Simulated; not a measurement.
# S8Co8Tl4, PBE: a self-consistent calculation at fixed positions

Program: an electronic-structure code (development build), plane waves with its own PAW datasets. The cell is a crystal's, with a point defect. It was generated, and needn't be a real material.

## Input

Lengths are in Å, energies in eV and positions fractional. Keys for the starting density, mixing and convergence are left out.

```yaml
crystal:
  lattice:
    - [0.060088, 7.43605, 0.028218]
    - [7.498936, 0.060088, -0.042139]
    - [1.92624, 1.849603, -6.427542]
  atoms:
    - { symbol: S, position: [0.173192, 0.174473, 0.30064] }
    - { symbol: S, position: [0.174323, 0.676042, 0.299941] }
    - { symbol: S, position: [0.671286, 0.181587, 0.30436] }
    - { symbol: S, position: [0.667493, 0.681181, 0.309404] }
    - { symbol: S, position: [0.318935, 0.324842, 0.704041] }
    - { symbol: S, position: [0.328559, 0.831983, 0.688142] }
    - { symbol: S, position: [0.829857, 0.337335, 0.687014] }
    - { symbol: S, position: [0.828199, 0.826788, 0.689678] }
    - { symbol: Co, position: [0.996184, 0.99475, 0.00295] }
    - { symbol: Tl, position: [0.998924, 0.504451, 0.986947] }
    - { symbol: Tl, position: [0.497754, 0.997986, 0.006744] }
    - { symbol: Tl, position: [0.494105, 0.491463, 0.0005] }
    - { symbol: Co, position: [0.377715, 0.12893, 0.492517] }
    - { symbol: Co, position: [0.373216, 0.632304, 0.490246] }
    - { symbol: Co, position: [0.870701, 0.120666, 0.499592] }
    - { symbol: Co, position: [0.876549, 0.62335, 0.49885] }
    - { symbol: Co, position: [0.129017, 0.371481, 0.502464] }
    - { symbol: Tl, position: [0.129453, 0.870992, 0.510972] }
    - { symbol: Co, position: [0.628063, 0.377752, 0.500562] }
    - { symbol: Co, position: [0.626876, 0.878463, 0.503208] }
kpoints:
  mp_grid: { grid: [3, 3, 3], shift: [0.0, 0.5, 0.5] }
magnetization:
  spin_polarized: false
scf:
  occupations: { method: fermi_dirac, width: 0.0786 }
  lower_state_search: "off"
hamiltonian:
  pseudopotentials: { kind: paw }
  xc: pbe
basis:
  ecutwfc: 420
```

## Result

- Free energy: -93997.4455 eV per cell, -4699.8723 eV per atom (its zero depends on the PAW datasets)
- Energy extrapolated to zero smearing: -93997.1212 eV per cell
- Valence electrons: 236
- k-points at the start of the run: 14
- Spin: not polarised

Electrons near each atom are the smooth valence density's integral over a sphere (radii in Å: S 1.32, Co 1.39, Tl 1.40). The spheres may overlap, only waves up to 11 Å⁻¹ are summed, and the values aren't ionic charges.

| Atom | Electrons |
|---|---|
| S 1 | 5.62 |
| S 2 | 5.64 |
| S 3 | 5.54 |
| S 4 | 5.54 |
| S 5 | 5.45 |
| S 6 | 5.82 |
| S 7 | 5.58 |
| S 8 | 5.75 |
| Co 9 | 15.84 |
| Tl 10 | 11.20 |
| Tl 11 | 11.20 |
| Tl 12 | 11.20 |
| Co 13 | 17.20 |
| Co 14 | 17.22 |
| Co 15 | 17.15 |
| Co 16 | 17.25 |
| Co 17 | 17.11 |
| Tl 18 | 12.30 |
| Co 19 | 17.08 |
| Co 20 | 17.18 |

Long-wave Fourier components of the smooth valence density, as the integral over the cell of the density times exp(-iG·r), in electrons:

| h k l | d, Å | Re | Im |
|---|---|---|---|
| 0 1 0 | 7.176 | 1.82 | -2.50 |
| 1 0 0 | 7.157 | 0.96 | 2.96 |
| 0 0 1 | 6.424 | -86.1 | -0.57 |
| 0 1 1 | 5.674 | 7.51 | 2.06 |
| 1 0 1 | 5.593 | 8.10 | -1.49 |
| 1 -1 0 | 5.237 | 3.89 | 4.22 |
| 1 1 1 | 4.922 | 10.4 | -0.03 |
| 1 1 0 | 4.913 | -0.67 | 2.02 |
| 1 0 -1 | 4.243 | 9.95 | -7.05 |
| 0 1 -1 | 4.216 | 8.74 | 4.39 |
| 1 -1 -1 | 4.086 | 6.06 | -5.51 |
| 1 -1 1 | 4.033 | 7.10 | -6.35 |
| 0 2 1 | 3.610 | 20.9 | 7.78 |
| 0 2 0 | 3.588 | 21.6 | -3.21 |

This state isn't known to be the ground state. Spin polarisation was switched off, and a magnetic state may lie much lower.
